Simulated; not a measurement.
# In4S7SeMn2, PBE: a self-consistent calculation at fixed positions

Program: an electronic-structure code (development build), plane waves with its own PAW datasets. The cell is a crystal's, with a point defect. It was generated, and needn't be a real material.

## Input

Lengths are in Å, energies in eV and positions fractional. Keys for the starting density, mixing and convergence are left out.

```yaml
crystal:
  lattice:
    - [-0.128976, 5.174055, 5.145705]
    - [5.184114, -0.097682, 5.114411]
    - [5.175945, 5.134591, -0.089513]
  atoms:
    - { symbol: In, position: [0.614377, 0.617497, 0.616901] }
    - { symbol: In, position: [0.118559, 0.615589, 0.615367] }
    - { symbol: In, position: [0.613433, 0.637538, 0.130005] }
    - { symbol: In, position: [0.629763, 0.135308, 0.622198] }
    - { symbol: S, position: [0.356755, 0.427409, 0.36189] }
    - { symbol: Se, position: [0.410726, 0.844371, 0.880327] }
    - { symbol: S, position: [0.367431, 0.398563, 0.855635] }
    - { symbol: S, position: [0.857053, 0.379243, 0.896533] }
    - { symbol: S, position: [0.866613, 0.38705, 0.367054] }
    - { symbol: S, position: [0.879612, 0.863878, 0.887093] }
    - { symbol: S, position: [0.380728, 0.846163, 0.39599] }
    - { symbol: S, position: [0.883419, 0.871723, 0.386856] }
    - { symbol: Mn, position: [0.019977, 0.005522, 0.979658] }
    - { symbol: Mn, position: [0.259533, 0.253436, 0.231339] }
kpoints:
  mp_grid: { grid: [3, 3, 3], shift: [0.5, 0.5, 0.5] }
magnetization:
  spin_polarized: false
scf:
  occupations: { method: fermi_dirac, width: 0.0483 }
  lower_state_search: "off"
hamiltonian:
  pseudopotentials: { kind: paw }
  xc: pbe
total_charge: -2
basis:
  ecutwfc: 420
```

## Result

- Free energy: -41954.1256 eV per cell, -2996.7233 eV per atom (its zero depends on the PAW datasets)
- Energy extrapolated to zero smearing: -41954.0475 eV per cell
- Valence electrons: 142
- k-points at the start of the run: 14
- Spin: not polarised

Electrons near each atom are the smooth valence density's integral over a sphere (radii in Å: In 1.40, S 1.32, Se 1.40, Mn 1.40). The spheres may overlap, only waves up to 11 Å⁻¹ are summed, and the values aren't ionic charges.

| Atom | Electrons |
|---|---|
| In 1 | 11.80 |
| In 2 | 11.79 |
| In 3 | 11.89 |
| In 4 | 11.59 |
| S 5 | 5.59 |
| Se 6 | 15.43 |
| S 7 | 5.58 |
| S 8 | 5.48 |
| S 9 | 5.50 |
| S 10 | 5.50 |
| S 11 | 5.59 |
| S 12 | 5.47 |
| Mn 13 | 14.66 |
| Mn 14 | 14.48 |

Long-wave Fourier components of the smooth valence density, as its integral over the cell times exp(-iG·r), in electrons:

| h k l | d, Å | Re | Im |
|---|---|---|---|
| 1 0 0 | 6.088 | -12.0 | -4.46 |
| 0 1 0 | 6.040 | -1.27 | 12.4 |
| 0 0 1 | 6.029 | 5.27 | 8.86 |
| 1 1 1 | 5.891 | 1.46 | -9.83 |
| 0 1 1 | 5.242 | 2.13 | 9.06 |
| 1 0 1 | 5.202 | -2.78 | -9.61 |
| 1 1 0 | 5.173 | 2.87 | -10.3 |
| 1 -1 0 | 3.742 | 15.2 | 6.32 |
| 1 0 -1 | 3.726 | 14.2 | -1.97 |
| 0 1 -1 | 3.690 | 31.3 | -1.88 |
| 2 1 1 | 3.647 | 15.0 | -3.12 |
| 1 1 2 | 3.644 | 31.5 | 1.70 |
| 1 2 1 | 3.640 | 32.0 | 1.32 |
| 1 -1 -1 | 3.196 | 19.0 | 27.3 |

This state isn't known to be the ground state.
